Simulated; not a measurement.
# B4, a composed functional: a self-consistent calculation at fixed positions

Program: an electronic-structure code (development build), plane waves with its own PAW datasets. The cell is a known structure type with other elements put in, at an estimated volume. It was generated, and needn't be a real material.

## Input

Lengths are in Å, energies in eV and positions fractional. Keys for the starting density, mixing and convergence are left out.

```yaml
crystal:
  lattice:
    - [0.0, 1.988957, 1.988957]
    - [1.988957, 0.0, 1.988957]
    - [1.988957, 1.988957, 0.0]
  atoms:
    - { symbol: B, position: [0.0, 0.0, 0.0] }
    - { symbol: B, position: [0.5, 0.0, 0.0] }
    - { symbol: B, position: [0.0, 0.0, 0.5] }
    - { symbol: B, position: [0.0, 0.5, 0.0] }
kpoints:
  mp_grid: { grid: [5, 5, 5], shift: [0, 0, 0] }
magnetization:
  spin_polarized: false
scf:
  occupations: { method: fermi_dirac }
hamiltonian:
  pseudopotentials: { kind: paw }
  xc: { preset: r2scan0, exx: 0.333 }
basis:
  ecutwfc: 500
```

## Result

The hybrid ran on the mesh above. Its free energy and density were then corrected to a 8×8×8 mesh, by adding the change that an r2SCAN run showed between the two meshes.

- Free energy: -610.1042 eV per cell, -152.5260 eV per atom (its zero depends on the PAW datasets)
- Valence electrons: 12
- k-points at the start of the run: 10
- Spin: not polarised

Electrons near each atom are the smooth valence density's integral over a sphere (radii in Å: B 1.15). The spheres may overlap, only waves up to 11 Å⁻¹ are summed, and the values aren't ionic charges.

| Atom | Electrons |
|---|---|
| B 1 | 6.00 |
| B 2 | 6.00 |
| B 3 | 6.00 |
| B 4 | 6.00 |

Long-wave Fourier components of the smooth valence density, as its integral over the cell times exp(-iG·r), in electrons:

| h k l | d, Å | Re | Im |
|---|---|---|---|
| 0 0 1 | 2.297 | 1.99 | 0.00 |
| 0 1 0 | 2.297 | 1.99 | 0.00 |
| 1 0 0 | 2.297 | 1.99 | 0.00 |
| 1 1 1 | 2.297 | -1.99 | 0.00 |
| 0 1 -1 | 1.406 | 0.12 | 0.00 |
| 1 0 -1 | 1.406 | 0.12 | 0.00 |
| 1 1 2 | 1.406 | -0.12 | 0.00 |
| 1 2 1 | 1.406 | -0.12 | 0.00 |
| 1 -1 0 | 1.406 | 0.12 | 0.00 |
| 2 1 1 | 1.406 | -0.12 | 0.00 |
| 0 1 2 | 1.199 | -0.17 | 0.00 |
| 0 2 1 | 1.199 | -0.17 | 0.00 |
| 1 0 2 | 1.199 | -0.17 | 0.00 |
| 1 1 -1 | 1.199 | 0.17 | 0.00 |

This state isn't known to be the ground state.
